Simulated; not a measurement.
# SrPt3Co2, HSE06: a self-consistent calculation at fixed positions

Program: an electronic-structure code (development build), plane waves with its own PAW datasets. The cell is a known structure type with other elements put in, at an estimated volume. It was generated, and needn't be a real material.

## Input

Lengths are in Å, energies in eV and positions fractional. Keys for the starting density, mixing and convergence are left out.

```yaml
crystal:
  lattice:
    - [5.550663, 0.0, 0.0]
    - [-2.775332, 4.80702, 0.0]
    - [0.0, 0.0, 3.816724]
  atoms:
    - { symbol: Sr, position: [0.0, 0.0, 0.0] }
    - { symbol: Pt, position: [0.5, 0.0, 0.5] }
    - { symbol: Pt, position: [0.5, 0.5, 0.5] }
    - { symbol: Pt, position: [0.0, 0.5, 0.5] }
    - { symbol: Co, position: [0.66667, 0.33333, 0.0] }
    - { symbol: Co, position: [0.33333, 0.66667, 0.0] }
kpoints:
  mp_grid: { grid: [2, 2, 3], shift: [0, 0, 0] }
magnetization:
  spin_polarized: false
scf:
  occupations: { method: gaussian, width: 0.0307 }
hamiltonian:
  pseudopotentials: { kind: paw }
  xc: hse06
basis:
  ecutwfc: 420
```

## Result

The hybrid ran on the mesh above. Its free energy and density were then corrected to a 4×4×5 mesh, by adding the change that a PBE run showed between the two meshes.

- Free energy: -51370.0295 eV per cell, -8561.6716 eV per atom (its zero depends on the PAW datasets)
- Valence electrons: 98
- k-points at the start of the run: 4
- Spin: not polarised

Electrons near each atom are the smooth valence density's integral over a sphere (radii in Å: Sr 1.40, Pt 1.40, Co 1.39). The spheres may overlap, only waves up to 11 Å⁻¹ are summed, and the values aren't ionic charges.

| Atom | Electrons |
|---|---|
| Sr 1 | 8.06 |
| Pt 2 | 17.16 |
| Pt 3 | 17.16 |
| Pt 4 | 17.16 |
| Co 5 | 17.03 |
| Co 6 | 17.03 |

Long-wave Fourier components of the smooth valence density, as its integral over the cell times exp(-iG·r), in electrons:

| h k l | d, Å | Re | Im |
|---|---|---|---|
| 0 1 0 | 4.807 | -22.6 | 0.00 |
| 1 0 0 | 4.807 | -22.6 | 0.00 |
| 1 -1 0 | 4.807 | -22.6 | 0.00 |
| 0 0 1 | 3.817 | -5.03 | 0.00 |
| 0 1 1 | 2.989 | 2.75 | 0.00 |
| 0 1 -1 | 2.989 | 2.75 | 0.00 |
| 1 0 1 | 2.989 | 2.75 | 0.00 |
| 1 0 -1 | 2.989 | 2.75 | 0.00 |
| 1 -1 1 | 2.989 | 2.75 | 0.00 |
| 1 -1 -1 | 2.989 | 2.75 | 0.00 |
| 1 1 0 | 2.775 | 18.2 | 0.00 |
| 1 -2 0 | 2.775 | 18.2 | 0.00 |
| 2 -1 0 | 2.775 | 18.2 | 0.00 |
| 0 2 0 | 2.404 | 17.6 | 0.00 |

This state isn't known to be the ground state.
